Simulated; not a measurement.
# Ba2CaWO6, PBE: a self-consistent calculation at fixed positions

Program: an electronic-structure code (development build), plane waves with its own PAW datasets. The cell matches entry 1563079 of the Crystallography Open Database, at 0.996 times its volume per atom.

## Input

Lengths are in Å, energies in eV and positions fractional. Keys for the starting density, mixing and convergence are left out.

```yaml
crystal:
  lattice:
    - [0.0, 5.928534, 0.0]
    - [5.928534, 0.0, 0.0]
    - [2.964267, 2.964267, -4.194477]
  atoms:
    - { symbol: Ba, position: [0.75, 0.25, 0.5] }
    - { symbol: Ba, position: [0.25, 0.75, 0.5] }
    - { symbol: Ca, position: [0.0, 0.0, 0.0] }
    - { symbol: W, position: [0.5, 0.5, 0.0] }
    - { symbol: O, position: [0.2733, 0.2733, 0.4534] }
    - { symbol: O, position: [0.7267, 0.7267, 0.5466] }
    - { symbol: O, position: [0.2793, 0.26188, 1.0] }
    - { symbol: O, position: [0.26188, 0.7207, 0.0] }
    - { symbol: O, position: [0.7207, 0.73812, 0.0] }
    - { symbol: O, position: [0.73812, 0.2793, 0.0] }
kpoints:
  mp_grid: { grid: [4, 4, 4], shift: [0.0, 0.0, 0.0] }
magnetization:
  spin_polarized: false
scf:
  occupations: { method: fermi_dirac }
  lower_state_search: "off"
hamiltonian:
  pseudopotentials: { kind: paw }
  xc: pbe
basis:
  ecutwfc: 420
```

## Result

- Free energy: -27518.5662 eV per cell, -2751.8566 eV per atom (its zero depends on the PAW datasets)
- Energy extrapolated to zero smearing: -27518.5662 eV per cell
- Valence electrons: 80
- k-points at the start of the run: 14
- Spin: not polarised

Electrons near each atom are the smooth valence density's integral over a sphere (radii in Å: Ba 1.40, Ca 1.40, W 1.40, O 0.95). The spheres may overlap, only waves up to 11 Å⁻¹ are summed, and the values aren't ionic charges.

| Atom | Electrons |
|---|---|
| Ba 1 | 7.36 |
| Ba 2 | 7.36 |
| Ca 3 | 8.81 |
| W 4 | 13.58 |
| O 5 | 5.75 |
| O 6 | 5.75 |
| O 7 | 5.74 |
| O 8 | 5.74 |
| O 9 | 5.74 |
| O 10 | 5.74 |

Long-wave Fourier components of the smooth valence density, as the integral over the cell of the density times exp(-iG·r), in electrons:

| h k l | d, Å | Re | Im |
|---|---|---|---|
| 0 1 0 | 4.841 | -7.10 | 0.00 |
| 0 1 1 | 4.841 | -7.10 | 0.00 |
| 1 0 0 | 4.841 | -7.10 | 0.00 |
| 1 0 1 | 4.841 | -7.10 | 0.00 |
| 0 0 1 | 4.194 | 16.7 | 0.00 |
| 1 1 1 | 4.192 | 16.5 | 0.00 |
| 1 -1 0 | 4.192 | 16.5 | 0.00 |
| 1 1 0 | 2.965 | 10.9 | 0.00 |
| 1 1 2 | 2.965 | 10.9 | 0.00 |
| 1 -1 1 | 2.965 | 10.9 | 0.00 |
| 1 -1 -1 | 2.965 | 10.9 | 0.00 |
| 0 2 1 | 2.964 | 11.0 | 0.00 |
| 2 0 1 | 2.964 | 11.0 | 0.00 |
| 0 1 2 | 2.529 | 0.46 | 0.00 |

This state isn't known to be the ground state.
